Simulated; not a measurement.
# HoS2Rb, PBE: a self-consistent calculation at fixed positions

Program: an electronic-structure code (development build), plane waves with its own PAW datasets. The cell is strained, with displaced atoms. It was generated, and needn't be a real material.

## Input

Lengths are in Å, energies in eV and positions fractional. Keys for the starting density, mixing and convergence are left out.

```yaml
crystal:
  lattice:
    - [2.026242, 3.417299, 0.00739]
    - [-2.061839, 3.437851, 0.043553]
    - [-0.056346, -2.229573, 7.517434]
  atoms:
    - { symbol: Ho, position: [0.554585, 0.525216, 0.535919] }
    - { symbol: S, position: [0.266347, 0.237674, 0.697674] }
    - { symbol: S, position: [0.817229, 0.778577, 0.286176] }
    - { symbol: Rb, position: [0.977226, 0.982586, 0.986315] }
kpoints:
  mp_grid: { grid: [5, 5, 3], shift: [0.0, 0.5, 0.0] }
magnetization:
  spin_polarized: false
scf:
  occupations: { method: fermi_dirac }
  lower_state_search: "off"
hamiltonian:
  pseudopotentials: { kind: paw }
  xc: pbe
basis:
  ecutwfc: 420
```

## Result

- Free energy: -16394.4510 eV per cell, -4098.6128 eV per atom (its zero depends on the PAW datasets)
- Energy extrapolated to zero smearing: -16394.1013 eV per cell
- Valence electrons: 42
- k-points at the start of the run: 38
- Spin: not polarised

Electrons near each atom are the smooth valence density's integral over a sphere (radii in Å: Ho 1.40, S 1.32, Rb 1.40). The spheres may overlap, only waves up to 11 Å⁻¹ are summed, and the values aren't ionic charges.

| Atom | Electrons |
|---|---|
| Ho 1 | 18.91 |
| S 2 | 5.49 |
| S 3 | 5.22 |
| Rb 4 | 7.52 |

Long-wave Fourier components of the smooth valence density, as its integral over the cell times exp(-iG·r), in electrons:

| h k l | d, Å | Re | Im |
|---|---|---|---|
| 0 0 1 | 7.533 | -14.0 | 4.73 |
| 0 0 2 | 3.767 | 12.8 | -6.49 |
| 0 1 0 | 3.496 | -8.82 | 2.79 |
| 1 0 0 | 3.450 | -7.97 | 5.32 |
| 1 1 -1 | 3.381 | -9.29 | 4.83 |
| 1 0 -1 | 3.346 | 13.1 | 0.53 |
| 0 1 -1 | 3.344 | 12.9 | 1.73 |
| 1 1 0 | 3.293 | 11.4 | -3.90 |
| 0 1 1 | 3.023 | 21.8 | -4.26 |
| 1 0 1 | 2.962 | 20.0 | -7.27 |
| 1 1 -2 | 2.911 | 21.8 | -2.35 |
| 1 0 -2 | 2.775 | -7.32 | -2.12 |
| 1 1 1 | 2.750 | -3.69 | 9.05 |
| 0 1 -2 | 2.750 | -6.63 | -4.17 |

This state isn't known to be the ground state.
